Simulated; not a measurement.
# Rb2Cl6Pd, r2SCAN: a self-consistent calculation at fixed positions

Program: an electronic-structure code (development build), plane waves with its own PAW datasets. The cell is a known structure type with other elements put in, at an estimated volume. It was generated, and needn't be a real material.

## Input

Lengths are in Å, energies in eV and positions fractional. Keys for the starting density, mixing and convergence are left out.

```yaml
crystal:
  lattice:
    - [0.0, 5.1150928, 5.1150928]
    - [5.1150928, 0.0, 5.1150928]
    - [5.1150928, 5.1150928, 0.0]
  atoms:
    - { symbol: Rb, position: [0.25, 0.25, 0.25] }
    - { symbol: Rb, position: [0.75, 0.75, 0.75] }
    - { symbol: Cl, position: [0.7698, 0.2302, 0.2302] }
    - { symbol: Cl, position: [0.2302, 0.7698, 0.2302] }
    - { symbol: Cl, position: [0.2302, 0.7698, 0.7698] }
    - { symbol: Cl, position: [0.7698, 0.2302, 0.7698] }
    - { symbol: Cl, position: [0.2302, 0.2302, 0.7698] }
    - { symbol: Cl, position: [0.7698, 0.7698, 0.2302] }
    - { symbol: Pd, position: [0.0, 0.0, 0.0] }
kpoints:
  mp_grid: { grid: [3, 3, 3], shift: [0.0, 0.0, 0.0] }
magnetization:
  spin_polarized: false
scf:
  occupations: { method: gaussian, width: 0.0553 }
  lower_state_search: "off"
hamiltonian:
  pseudopotentials: { kind: paw }
  xc: r2scan
basis:
  ecutwfc: 500
```

## Result

- Free energy: -20055.6211 eV per cell, -2228.4023 eV per atom (its zero depends on the PAW datasets)
- Energy extrapolated to zero smearing: -20055.6211 eV per cell
- Valence electrons: 78
- k-points at the start of the run: 4
- Spin: not polarised

Electrons near each atom are the smooth valence density's integral over a sphere (radii in Å: Rb 1.40, Cl 1.28, Pd 1.40). The spheres may overlap, only waves up to 11 Å⁻¹ are summed, and the values aren't ionic charges.

| Atom | Electrons |
|---|---|
| Rb 1 | 7.43 |
| Rb 2 | 7.43 |
| Cl 3 | 6.18 |
| Cl 4 | 6.18 |
| Cl 5 | 6.18 |
| Cl 6 | 6.18 |
| Cl 7 | 6.18 |
| Cl 8 | 6.18 |
| Pd 9 | 17.36 |

Long-wave Fourier components of the smooth valence density, as its integral over the cell times exp(-iG·r), in electrons:

| h k l | d, Å | Re | Im |
|---|---|---|---|
| 0 0 1 | 5.906 | 20.1 | 0.00 |
| 0 1 0 | 5.906 | 20.1 | 0.00 |
| 1 0 0 | 5.906 | 20.1 | 0.00 |
| 1 1 1 | 5.906 | 20.1 | 0.00 |
| 0 1 1 | 5.115 | 13.4 | 0.00 |
| 1 0 1 | 5.115 | 13.4 | 0.00 |
| 1 1 0 | 5.115 | 13.4 | 0.00 |
| 0 1 -1 | 3.617 | 14.8 | 0.00 |
| 1 0 -1 | 3.617 | 14.8 | 0.00 |
| 1 1 2 | 3.617 | 14.8 | 0.00 |
| 1 2 1 | 3.617 | 14.8 | 0.00 |
| 1 -1 0 | 3.617 | 14.8 | 0.00 |
| 2 1 1 | 3.617 | 14.8 | 0.00 |
| 0 1 2 | 3.084 | 10.8 | 0.00 |

This state isn't known to be the ground state.
